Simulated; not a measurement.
# Eu2RhS2, PBE0: a self-consistent calculation at fixed positions

Program: an electronic-structure code (development build), plane waves with its own PAW datasets. The cell is a known structure type with other elements put in, then strained and with its atoms displaced. It was generated, and needn't be a real material.

## Input

Lengths are in Å, energies in eV and positions fractional. Keys for the starting density, mixing and convergence are left out.

```yaml
crystal:
  lattice:
    - [-0.06515, 0.003278, 3.540511]
    - [4.540356, -3.676285, 1.682001]
    - [4.439032, 3.455965, -1.852045]
  atoms:
    - { symbol: Eu, position: [0.507067, 0.677603, 0.706646], spin: 7.0 }
    - { symbol: Eu, position: [0.489404, 0.317874, 0.297871], spin: 7.0 }
    - { symbol: Rh, position: [0.005158, 0.994114, 0.013205], spin: 1.0 }
    - { symbol: S, position: [0.703798, 0.784955, 0.213935] }
    - { symbol: S, position: [0.286873, 0.226087, 0.780704] }
kpoints:
  mp_grid: { grid: [6, 3, 4], shift: [0, 0, 0] }
magnetization:
  spin_polarized: true
scf:
  occupations: { method: fermi_dirac, width: 0.0285 }
hamiltonian:
  pseudopotentials: { kind: paw }
  xc: pbe0
basis:
  ecutwfc: 420
```

## Result

- Free energy: -25750.5065 eV per cell, -5150.1013 eV per atom (its zero depends on the PAW datasets)
- Energy extrapolated to zero smearing: -25750.5063 eV per cell
- Valence electrons: 63
- k-points at the start of the run: 38
- Spin: collinear
- Total spin moment of the cell: about 15.0 μB

Electrons near each atom are the smooth valence density's integral over a sphere (radii in Å: Eu 1.40, Rh 1.40, S 1.32). The spheres may overlap, only waves up to 11 Å⁻¹ are summed, and the values aren't ionic charges. The spin moments are the program's own, from other spheres that don't overlap.

| Atom | Electrons | Spin moment, μB |
|---|---|---|
| Eu 1 | 14.87 | 7.05 |
| Eu 2 | 14.86 | 7.05 |
| Rh 3 | 16.51 | -0.02 |
| S 4 | 5.55 | -0.04 |
| S 5 | 5.44 | -0.04 |

Long-wave Fourier components of the smooth valence density, as its integral over the cell times exp(-iG·r), in electrons:

| h k l | d, Å | Re | Im |
|---|---|---|---|
| 0 1 0 | 5.715 | 4.61 | 0.31 |
| 0 0 1 | 5.455 | 8.78 | -1.06 |
| 0 1 1 | 4.484 | 2.95 | -0.79 |
| 0 1 -1 | 3.565 | 28.0 | 2.44 |
| 1 0 -1 | 3.334 | 12.6 | 0.70 |
| 1 1 0 | 3.251 | 13.3 | 0.29 |
| 1 0 0 | 3.170 | -10.5 | -0.64 |
| 1 1 -1 | 3.169 | -9.73 | 0.21 |
| 0 2 0 | 2.858 | -6.30 | 0.74 |
| 0 2 1 | 2.805 | 27.6 | 0.11 |
| 0 0 2 | 2.728 | -9.49 | -1.34 |
| 0 1 2 | 2.711 | 25.7 | -1.46 |
| 1 -1 -1 | 2.658 | 21.1 | 0.23 |
| 1 0 -2 | 2.603 | 22.6 | 1.80 |

This state isn't known to be the ground state.
